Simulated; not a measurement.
# H8Cl2N4Zn, r2SCAN: a self-consistent calculation at fixed positions

Program: an electronic-structure code (development build), plane waves with its own PAW datasets. The cell is strained, with displaced atoms. It was generated, and needn't be a real material.

## Input

Lengths are in Å, energies in eV and positions fractional. Keys for the starting density, mixing and convergence are left out.

```yaml
crystal:
  lattice:
    - [4.473628, 3.940615, 0.024035]
    - [4.425084, -3.885513, -0.008141]
    - [1.087516, -0.009388, -4.148497]
  atoms:
    - { symbol: H, position: [0.335444, 0.007334, 0.456291] }
    - { symbol: H, position: [0.000751, 0.669518, 0.516754] }
    - { symbol: H, position: [0.664373, 0.011249, 0.541386] }
    - { symbol: H, position: [0.985089, 0.320406, 0.47953] }
    - { symbol: Cl, position: [0.279074, 0.298447, 0.015141] }
    - { symbol: Cl, position: [0.715601, 0.716248, 0.99136] }
    - { symbol: "N", position: [0.23145, 0.849059, 0.620186] }
    - { symbol: "N", position: [0.149689, 0.756324, 0.392002] }
    - { symbol: "N", position: [0.772715, 0.140174, 0.373485] }
    - { symbol: "N", position: [0.841853, 0.239545, 0.617463] }
    - { symbol: H, position: [0.374087, 0.742832, 0.677411] }
    - { symbol: H, position: [0.265696, 0.612219, 0.334577] }
    - { symbol: H, position: [0.617138, 0.268209, 0.324738] }
    - { symbol: H, position: [0.725547, 0.382939, 0.660562] }
    - { symbol: Zn, position: [0.997086, 0.005697, 0.991864] }
kpoints:
  mp_grid: { grid: [3, 3, 4], shift: [0.0, 0.0, 0.0] }
magnetization:
  spin_polarized: false
scf:
  occupations: { method: tetrahedron }
  lower_state_search: "off"
hamiltonian:
  pseudopotentials: { kind: paw }
  xc: r2scan
basis:
  ecutwfc: 500
```

## Result

- Free energy: -7164.4095 eV per cell, -477.6273 eV per atom (its zero depends on the PAW datasets)
- Valence electrons: 54
- k-points at the start of the run: 19
- Spin: not polarised

Electrons near each atom are the smooth valence density's integral over a sphere (radii in Å: H 0.66, Cl 1.28, N 1.02, Zn 1.40). The spheres may overlap, only waves up to 11 Å⁻¹ are summed, and the values aren't ionic charges.

| Atom | Electrons |
|---|---|
| H 1 | 0.69 |
| H 2 | 0.86 |
| H 3 | 0.81 |
| H 4 | 0.91 |
| Cl 5 | 6.22 |
| Cl 6 | 6.23 |
| N 7 | 5.43 |
| N 8 | 5.50 |
| N 9 | 5.33 |
| N 10 | 5.48 |
| H 11 | 0.95 |
| H 12 | 0.89 |
| H 13 | 0.77 |
| H 14 | 0.91 |
| Zn 15 | 11.25 |

Long-wave Fourier components of the smooth valence density, as its integral over the cell times exp(-iG·r), in electrons:

| h k l | d, Å | Re | Im |
|---|---|---|---|
| 1 0 0 | 5.832 | 14.0 | 0.30 |
| 0 1 0 | 5.751 | 13.1 | -0.14 |
| 1 1 0 | 4.306 | 15.5 | 0.55 |
| 0 0 1 | 4.150 | 3.80 | 0.32 |
| 1 -1 0 | 3.913 | 4.03 | 1.17 |
| 0 1 1 | 3.684 | 2.84 | 0.02 |
| 1 0 1 | 3.680 | 3.28 | 0.63 |
| 1 1 1 | 3.454 | -1.03 | 0.61 |
| 1 0 -1 | 3.146 | 3.29 | -0.14 |
| 0 1 -1 | 3.118 | 3.56 | -0.85 |
| 2 0 0 | 2.916 | -7.16 | 0.18 |
| 0 2 0 | 2.876 | -6.18 | -0.41 |
| 1 -1 -1 | 2.858 | 22.9 | 0.93 |
| 1 -1 1 | 2.836 | 23.7 | 0.95 |

This state isn't known to be the ground state.
